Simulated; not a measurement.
# ScO2Cu, a composed functional: a self-consistent calculation at fixed positions

Program: an electronic-structure code (development build), plane waves with its own PAW datasets. The cell is strained, with displaced atoms. It was generated, and needn't be a real material.

## Input

Lengths are in Å, energies in eV and positions fractional. Keys for the starting density, mixing and convergence are left out.

```yaml
crystal:
  lattice:
    - [1.616547, 2.767154, 0.029325]
    - [-1.668816, 2.797331, -0.031135]
    - [-1.544287, 0.940648, 5.678371]
  atoms:
    - { symbol: Sc, position: [0.431324, 0.998064, 0.497286], spin: 0.0 }
    - { symbol: O, position: [0.144241, 0.785877, 0.333429], spin: 0.0 }
    - { symbol: O, position: [0.972296, 0.170779, 0.721626], spin: 0.0 }
    - { symbol: Cu, position: [0.956212, 0.905938, 0.043466], spin: 1.0 }
kpoints:
  mp_grid: { grid: [4, 4, 2], shift: [0, 0, 0] }
magnetization:
  spin_polarized: true
scf:
  occupations: { method: fermi_dirac }
hamiltonian:
  pseudopotentials: { kind: paw }
  xc: { preset: r2scan0, exx: 0.352 }
basis:
  ecutwfc: 500
```

## Result

The hybrid ran on the mesh above. Its free energy and density were then corrected to a 6×7×3 mesh, by adding the change that an r2SCAN run showed between the two meshes.

- Free energy: -9908.0281 eV per cell, -2477.0070 eV per atom (its zero depends on the PAW datasets)
- Valence electrons: 42
- k-points at the start of the run: 20
- Spin: collinear, with every site's spin moment under 0.01 μB

Electrons near each atom are the smooth valence density's integral over a sphere (radii in Å: Sc 1.40, O 0.95, Cu 1.40). The spheres may overlap, only waves up to 11 Å⁻¹ are summed, and the values aren't ionic charges.

| Atom | Electrons |
|---|---|
| Sc 1 | 10.21 |
| O 2 | 5.95 |
| O 3 | 5.75 |
| Cu 4 | 19.21 |

Long-wave Fourier components of the smooth valence density, as its integral over the cell times exp(-iG·r), in electrons:

| h k l | d, Å | Re | Im |
|---|---|---|---|
| 0 0 1 | 5.706 | 4.01 | -4.10 |
| 0 0 2 | 2.853 | 11.9 | -5.00 |
| 0 1 1 | 2.797 | 14.1 | 3.98 |
| 1 0 0 | 2.782 | 15.2 | -1.34 |
| 1 1 0 | 2.746 | 10.4 | 6.64 |
| 0 1 0 | 2.731 | 20.4 | 8.28 |
| 1 1 1 | 2.646 | 18.7 | 9.10 |
| 1 0 -1 | 2.641 | 18.3 | 9.11 |
| 1 0 1 | 2.381 | 12.5 | 5.24 |
| 0 1 2 | 2.338 | 11.4 | 2.12 |
| 1 1 -1 | 2.333 | 3.52 | 14.1 |
| 0 1 -1 | 2.226 | -3.39 | 7.39 |
| 1 1 2 | 2.159 | 1.95 | 5.49 |
| 1 0 -2 | 2.137 | -2.47 | 7.37 |

This state isn't known to be the ground state.
